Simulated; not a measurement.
# Sb2V6, PBE: a self-consistent calculation at fixed positions

Program: an electronic-structure code (development build), plane waves with its own PAW datasets. The cell is a crystal's, with a point defect. It was generated, and needn't be a real material.

## Input

Lengths are in Å, energies in eV and positions fractional. Keys for the starting density, mixing and convergence are left out.

```yaml
crystal:
  lattice:
    - [4.991639, 0.072371, 0.006338]
    - [0.072371, 4.937863, -0.017985]
    - [0.006338, -0.017985, 5.060333]
  atoms:
    - { symbol: Sb, position: [0.987187, 0.982049, 0.986415] }
    - { symbol: V, position: [0.503192, 0.485998, 0.464605] }
    - { symbol: V, position: [0.234645, 0.024179, 0.450708] }
    - { symbol: V, position: [0.500289, 0.736159, 0.013457] }
    - { symbol: Sb, position: [0.750356, 0.012022, 0.485334] }
    - { symbol: V, position: [0.516095, 0.258162, 0.976657] }
    - { symbol: V, position: [0.009296, 0.504315, 0.755293] }
    - { symbol: V, position: [0.993766, 0.484971, 0.234543] }
kpoints:
  mp_grid: { grid: [4, 4, 4], shift: [0.5, 0.0, 0.5] }
magnetization:
  spin_polarized: false
scf:
  occupations: { method: fermi_dirac }
  lower_state_search: "off"
hamiltonian:
  pseudopotentials: { kind: paw }
  xc: pbe
basis:
  ecutwfc: 420
```

## Result

- Free energy: -30441.8881 eV per cell, -3805.2360 eV per atom (its zero depends on the PAW datasets)
- Energy extrapolated to zero smearing: -30441.7203 eV per cell
- Valence electrons: 108
- k-points at the start of the run: 32
- Spin: not polarised

Electrons near each atom are the smooth valence density's integral over a sphere (radii in Å: Sb 1.40, V 1.40). The spheres may overlap, only waves up to 11 Å⁻¹ are summed, and the values aren't ionic charges.

| Atom | Electrons |
|---|---|
| Sb 1 | 13.58 |
| V 2 | 12.31 |
| V 3 | 12.45 |
| V 4 | 12.34 |
| Sb 5 | 13.54 |
| V 6 | 12.34 |
| V 7 | 12.28 |
| V 8 | 12.35 |

Long-wave Fourier components of the smooth valence density, as its integral over the cell times exp(-iG·r), in electrons:

| h k l | d, Å | Re | Im |
|---|---|---|---|
| 0 0 1 | 5.060 | 2.04 | -5.16 |
| 1 0 0 | 4.990 | 2.16 | 3.22 |
| 0 1 0 | 4.936 | 0.53 | -2.93 |
| 1 1 0 | 3.562 | 3.14 | 2.73 |
| 1 0 1 | 3.558 | -0.27 | 2.65 |
| 1 0 -1 | 3.548 | 2.11 | -1.61 |
| 0 1 -1 | 3.546 | -2.57 | 4.98 |
| 0 1 1 | 3.521 | -2.10 | 3.08 |
| 1 -1 0 | 3.459 | 2.59 | 0.38 |
| 1 1 -1 | 2.917 | 6.59 | 1.04 |
| 1 1 1 | 2.908 | -4.25 | -0.86 |
| 1 -1 1 | 2.865 | -1.07 | -2.13 |
| 1 -1 -1 | 2.846 | -1.60 | 1.38 |
| 0 0 2 | 2.530 | 27.3 | 10.0 |

This state isn't known to be the ground state.
